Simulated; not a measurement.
# NbCrF6, PBE +U: a self-consistent calculation at fixed positions

Program: an electronic-structure code (development build), plane waves with its own PAW datasets. The cell is strained, with displaced atoms. It was generated, and needn't be a real material.

## Input

Lengths are in Å, energies in eV and positions fractional. Keys for the starting density, mixing and convergence are left out.

```yaml
crystal:
  lattice:
    - [0.017347, 5.581418, -0.010023]
    - [5.573843, 0.017347, 0.022704]
    - [2.778275, 2.807028, -4.274015]
  atoms:
    - { symbol: Nb, position: [0.012254, 0.001748, 0.998524] }
    - { symbol: Cr, position: [0.490507, 0.48594, 0.012568] }
    - { symbol: F, position: [0.249974, 0.233267, 0.003063] }
    - { symbol: F, position: [0.251799, 0.76227, 0.989881] }
    - { symbol: F, position: [0.762028, 0.756672, 0.999516] }
    - { symbol: F, position: [0.752589, 0.243228, 0.99942] }
    - { symbol: F, position: [0.206418, 0.198617, 0.575401] }
    - { symbol: F, position: [0.787803, 0.787393, 0.431753] }
kpoints:
  mp_grid: { grid: [4, 4, 4], shift: [0.5, 0.5, 0.0] }
magnetization:
  spin_polarized: true
scf:
  occupations: { method: fermi_dirac, width: 0.0207 }
hamiltonian:
  pseudopotentials: { kind: paw }
  xc: pbe
  hubbard:
    projectors: all-electron-ortho-atomic
    sites: [{ species: Nb, l: d, u_eff: 1.72 }]
basis:
  ecutwfc: 420
```

## Result

- Free energy: -12782.8244 eV per cell, -1597.8530 eV per atom (its zero depends on the PAW datasets)
- Energy extrapolated to zero smearing: -12782.8222 eV per cell
- Valence electrons: 69
- k-points at the start of the run: 32
- Spin: collinear
- Total spin moment of the cell: about 3.1 μB

Electrons near each atom are the smooth valence density's integral over a sphere (radii in Å: Nb 1.40, Cr 1.40, F 0.96). The spheres may overlap, only waves up to 11 Å⁻¹ are summed, and the values aren't ionic charges. The spin moments are the program's own, from other spheres that don't overlap.

| Atom | Electrons | Spin moment, μB |
|---|---|---|
| Nb 1 | 12.71 | -0.36 |
| Cr 2 | 13.19 | 3.07 |
| F 3 | 6.82 | -0.02 |
| F 4 | 6.81 | -0.02 |
| F 5 | 6.77 | -0.02 |
| F 6 | 6.78 | -0.01 |
| F 7 | 6.80 | 0.03 |
| F 8 | 6.78 | 0.03 |

Eigenvalues of the Hubbard occupation matrices (spin up; spin down):

- Nb 1 4d: 0.17 0.21 0.21 0.25 0.28; 0.21 0.21 0.25 0.28 0.91

Long-wave Fourier components of the smooth valence density, as its integral over the cell times exp(-iG·r), in electrons:

| h k l | d, Å | Re | Im |
|---|---|---|---|
| 0 1 0 | 4.688 | 3.18 | -0.90 |
| 1 0 1 | 4.683 | 1.13 | -0.39 |
| 1 0 0 | 4.668 | 1.64 | -1.27 |
| 0 1 1 | 4.654 | 1.27 | -0.05 |
| 0 0 1 | 4.280 | 33.6 | -0.21 |
| 1 1 1 | 3.956 | 31.3 | 0.78 |
| 1 -1 0 | 3.932 | 31.2 | -2.07 |
| 1 1 0 | 2.910 | 6.25 | -0.06 |
| 1 -1 1 | 2.908 | 5.97 | -2.13 |
| 1 1 2 | 2.901 | 5.57 | -0.08 |
| 1 -1 -1 | 2.884 | 5.71 | -0.32 |
| 2 0 1 | 2.791 | 4.55 | 0.43 |
| 0 2 1 | 2.787 | 4.59 | 0.93 |
| 0 1 -1 | 2.548 | -7.53 | -1.97 |

This state isn't known to be the ground state.
